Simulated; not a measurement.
# Os2Ti2, PBE: a self-consistent calculation at fixed positions

Program: an electronic-structure code (development build), plane waves with its own PAW datasets. The cell is strained, with displaced atoms. It was generated, and needn't be a real material.

## Input

Lengths are in Å, energies in eV and positions fractional. Keys for the starting density, mixing and convergence are left out.

```yaml
crystal:
  lattice:
    - [3.101995, 0.045108, -3.087688]
    - [0.049525, 3.119349, 0.004417]
    - [3.120462, 0.053942, 3.106155]
  atoms:
    - { symbol: Os, position: [0.008873, 0.984376, 0.998969] }
    - { symbol: Os, position: [0.504423, 0.991002, 0.516309] }
    - { symbol: Ti, position: [0.993652, 0.48374, 0.501623] }
    - { symbol: Ti, position: [0.502605, 0.503616, 0.998845] }
kpoints:
  mp_grid: { grid: [4, 6, 4], shift: [0.0, 0.5, 0.0] }
magnetization:
  spin_polarized: false
scf:
  occupations: { method: fermi_dirac }
  lower_state_search: "off"
hamiltonian:
  pseudopotentials: { kind: paw }
  xc: pbe
basis:
  ecutwfc: 420
```

## Result

- Free energy: -27771.2065 eV per cell, -6942.8016 eV per atom (its zero depends on the PAW datasets)
- Energy extrapolated to zero smearing: -27771.1975 eV per cell
- Valence electrons: 56
- k-points at the start of the run: 48
- Spin: not polarised

Electrons near each atom are the smooth valence density's integral over a sphere (radii in Å: Os 1.40, Ti 1.40). The spheres may overlap, only waves up to 11 Å⁻¹ are summed, and the values aren't ionic charges.

| Atom | Electrons |
|---|---|
| Os 1 | 14.93 |
| Os 2 | 14.94 |
| Ti 3 | 11.27 |
| Ti 4 | 11.28 |

Long-wave Fourier components of the smooth valence density, as its integral over the cell times exp(-iG·r), in electrons:

| h k l | d, Å | Re | Im |
|---|---|---|---|
| 0 0 1 | 4.402 | 0.07 | 1.50 |
| 1 0 0 | 4.376 | -0.02 | 0.18 |
| 0 1 0 | 3.118 | 3.80 | 0.87 |
| 1 0 1 | 3.110 | 3.75 | -1.87 |
| 1 0 -1 | 3.097 | 3.77 | -0.08 |
| 0 1 1 | 2.574 | -0.06 | 1.83 |
| 1 1 0 | 2.564 | 0.06 | -1.05 |
| 0 1 -1 | 2.516 | 0.02 | 0.41 |
| 1 -1 0 | 2.515 | -0.05 | -0.07 |
| 1 1 1 | 2.238 | 23.2 | 0.39 |
| 0 0 2 | 2.201 | 22.6 | -1.17 |
| 1 -1 -1 | 2.200 | 22.6 | -1.13 |
| 1 1 -1 | 2.194 | 22.5 | 1.56 |
| 2 0 0 | 2.188 | 22.4 | -0.74 |

This state isn't known to be the ground state.
